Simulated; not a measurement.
# Be6S6O4, revPBE: a self-consistent calculation at fixed positions

Program: an electronic-structure code (development build), plane waves with its own PAW datasets. The cell is a known structure type with other elements put in, then strained and with its atoms displaced. It was generated, and needn't be a real material.

## Input

Lengths are in Å, energies in eV and positions fractional. Keys for the starting density, mixing and convergence are left out.

```yaml
crystal:
  lattice:
    - [0.013105, 3.355202, 0.003397]
    - [3.331861, 0.013105, -0.024654]
    - [1.800763, 1.666479, -17.636865]
  atoms:
    - { symbol: Be, position: [0.083745, 0.07553, 0.881621] }
    - { symbol: Be, position: [0.941008, 0.943875, 0.109124] }
    - { symbol: Be, position: [0.193328, 0.262322, 0.584925] }
    - { symbol: Be, position: [0.807886, 0.766095, 0.426366] }
    - { symbol: Be, position: [0.395922, 0.416308, 0.235485] }
    - { symbol: Be, position: [0.613453, 0.619761, 0.769872] }
    - { symbol: S, position: [0.216194, 0.127934, 0.702919] }
    - { symbol: S, position: [0.820762, 0.875457, 0.290073] }
    - { symbol: S, position: [0.28366, 0.341263, 0.421002] }
    - { symbol: S, position: [0.680321, 0.655957, 0.5858] }
    - { symbol: S, position: [0.462784, 0.496575, 0.053198] }
    - { symbol: S, position: [0.550582, 0.546999, 0.962872] }
    - { symbol: O, position: [0.569836, 0.08836, 0.825452] }
    - { symbol: O, position: [0.102179, 0.591173, 0.831426] }
    - { symbol: O, position: [0.38335, 0.890622, 0.169125] }
    - { symbol: O, position: [0.86645, 0.470162, 0.16868] }
kpoints:
  mp_grid: { grid: [5, 5, 1], shift: [0.0, 0.0, 0.0] }
magnetization:
  spin_polarized: false
scf:
  occupations: { method: gaussian, width: 0.0769 }
  lower_state_search: "off"
hamiltonian:
  pseudopotentials: { kind: paw }
  xc: revpbe
basis:
  ecutwfc: 420
```

## Result

- Free energy: -8252.7826 eV per cell, -515.7989 eV per atom (its zero depends on the PAW datasets)
- Energy extrapolated to zero smearing: -8252.7642 eV per cell
- Valence electrons: 72
- k-points at the start of the run: 13
- Spin: not polarised

Electrons near each atom are the smooth valence density's integral over a sphere (radii in Å: Be 1.31, S 1.32, O 0.95). The spheres may overlap, only waves up to 11 Å⁻¹ are summed, and the values aren't ionic charges.

| Atom | Electrons |
|---|---|
| Be 1 | 2.12 |
| Be 2 | 2.08 |
| Be 3 | 2.02 |
| Be 4 | 1.69 |
| Be 5 | 1.86 |
| Be 6 | 1.90 |
| S 7 | 5.19 |
| S 8 | 5.13 |
| S 9 | 5.29 |
| S 10 | 5.31 |
| S 11 | 6.23 |
| S 12 | 6.17 |
| O 13 | 5.59 |
| O 14 | 5.58 |
| O 15 | 5.55 |
| O 16 | 5.55 |

Long-wave Fourier components of the smooth valence density, as its integral over the cell times exp(-iG·r), in electrons:

| h k l | d, Å | Re | Im |
|---|---|---|---|
| 0 0 1 | 17.625 | 9.21 | -0.12 |
| 0 0 2 | 8.812 | -8.23 | -1.75 |
| 0 0 3 | 5.875 | -11.8 | -1.07 |
| 0 0 4 | 4.406 | -6.83 | -0.56 |
| 0 0 5 | 3.525 | 12.2 | -1.53 |
| 1 0 0 | 3.341 | -6.14 | -0.79 |
| 1 0 1 | 3.339 | -1.01 | -0.49 |
| 0 1 1 | 3.321 | -0.20 | 3.29 |
| 0 1 0 | 3.312 | -5.91 | 2.92 |
| 1 0 -1 | 3.228 | -7.55 | 1.22 |
| 1 0 2 | 3.224 | -3.80 | 1.51 |
| 0 1 2 | 3.218 | -6.32 | 0.72 |
| 0 1 -1 | 3.193 | -6.96 | 0.94 |
| 1 0 -2 | 3.032 | -6.45 | -1.02 |

This state isn't known to be the ground state.
